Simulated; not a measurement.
# Cd8As12I4, PBE: a self-consistent calculation at fixed positions

Program: an electronic-structure code (development build), plane waves with its own PAW datasets. The cell is a crystal's, with a point defect. It was generated, and needn't be a real material.

## Input

Lengths are in Å, energies in eV and positions fractional. Keys for the starting density, mixing and convergence are left out.

```yaml
crystal:
  lattice:
    - [2.817845, 4.667709, 7.690906]
    - [4.144617, -4.757492, 0.1184]
    - [5.512099, 4.883071, -7.710838]
  atoms:
    - { symbol: Cd, position: [0.324144, 0.088448, 0.061682] }
    - { symbol: Cd, position: [0.869456, 0.080195, 0.539509] }
    - { symbol: As, position: [0.028727, 0.636887, 0.838722] }
    - { symbol: Cd, position: [0.545943, 0.602502, 0.353036] }
    - { symbol: Cd, position: [0.17425, 0.893729, 0.453397] }
    - { symbol: Cd, position: [0.65573, 0.91861, 0.936198] }
    - { symbol: Cd, position: [0.452149, 0.400645, 0.650671] }
    - { symbol: Cd, position: [0.9589, 0.415381, 0.178387] }
    - { symbol: As, position: [0.078001, 0.089226, 0.118631] }
    - { symbol: As, position: [0.570295, 0.08241, 0.583555] }
    - { symbol: As, position: [0.239426, 0.829224, 0.697776] }
    - { symbol: As, position: [0.722847, 0.817191, 0.189347] }
    - { symbol: As, position: [0.426248, 0.92166, 0.396485] }
    - { symbol: As, position: [0.931223, 0.9153, 0.921232] }
    - { symbol: As, position: [0.25856, 0.162767, 0.803492] }
    - { symbol: As, position: [0.748344, 0.171754, 0.305654] }
    - { symbol: As, position: [0.022245, 0.189293, 0.776205] }
    - { symbol: As, position: [0.532844, 0.25817, 0.275687] }
    - { symbol: As, position: [0.485798, 0.817424, 0.719935] }
    - { symbol: Cd, position: [0.986681, 0.805343, 0.235045] }
    - { symbol: I, position: [0.310012, 0.61306, 0.053929] }
    - { symbol: I, position: [0.805551, 0.607649, 0.531265] }
    - { symbol: I, position: [0.161596, 0.411955, 0.434238] }
    - { symbol: I, position: [0.666318, 0.355405, 0.936458] }
kpoints:
  mp_grid: { grid: [2, 3, 2], shift: [0.0, 0.0, 0.5] }
magnetization:
  spin_polarized: false
scf:
  occupations: { method: cold, width: 0.1289 }
  lower_state_search: "off"
hamiltonian:
  pseudopotentials: { kind: paw }
  xc: pbe
basis:
  ecutwfc: 420
```

## Result

- Free energy: -154357.9176 eV per cell, -6431.5799 eV per atom (its zero depends on the PAW datasets)
- Energy extrapolated to zero smearing: -154357.9155 eV per cell
- Valence electrons: 408
- k-points at the start of the run: 6
- Spin: not polarised

Electrons near each atom are the smooth valence density's integral over a sphere (radii in Å: Cd 1.40, As 1.40, I 1.40). The spheres may overlap, only waves up to 11 Å⁻¹ are summed, and the values aren't ionic charges.

| Atom | Electrons |
|---|---|
| Cd 1 | 18.75 |
| Cd 2 | 18.71 |
| As 3 | 13.78 |
| Cd 4 | 18.99 |
| Cd 5 | 18.85 |
| Cd 6 | 18.83 |
| Cd 7 | 18.69 |
| Cd 8 | 18.79 |
| As 9 | 14.31 |
| As 10 | 14.23 |
| As 11 | 14.22 |
| As 12 | 14.07 |
| As 13 | 14.23 |
| As 14 | 14.23 |
| As 15 | 14.31 |
| As 16 | 14.33 |
| As 17 | 14.19 |
| As 18 | 14.45 |
| As 19 | 14.31 |
| Cd 20 | 19.15 |
| I 21 | 15.04 |
| I 22 | 15.11 |
| I 23 | 15.10 |
| I 24 | 15.10 |

Long-wave Fourier components of the smooth valence density, as its integral over the cell times exp(-iG·r), in electrons:

| h k l | d, Å | Re | Im |
|---|---|---|---|
| 0 0 1 | 10.412 | -9.86 | -17.0 |
| 1 0 0 | 9.087 | 0.92 | -1.61 |
| 1 0 -1 | 7.716 | -0.64 | 10.8 |
| 0 1 0 | 6.218 | 50.8 | 5.89 |
| 1 0 1 | 6.217 | 42.6 | -12.8 |
| 1 -1 0 | 5.592 | 5.98 | -10.3 |
| 0 1 -1 | 5.473 | 4.56 | -15.4 |
| 0 1 1 | 5.214 | 12.9 | 8.20 |
| 0 0 2 | 5.206 | -4.46 | 5.03 |
| 1 -1 -1 | 5.106 | 20.9 | -3.41 |
| 1 0 -2 | 5.004 | 7.43 | 5.29 |
| 1 1 0 | 4.769 | 10.1 | 0.92 |
| 1 -1 1 | 4.765 | 7.15 | 1.02 |
| 1 1 -1 | 4.615 | -25.6 | 4.60 |

This state isn't known to be the ground state.
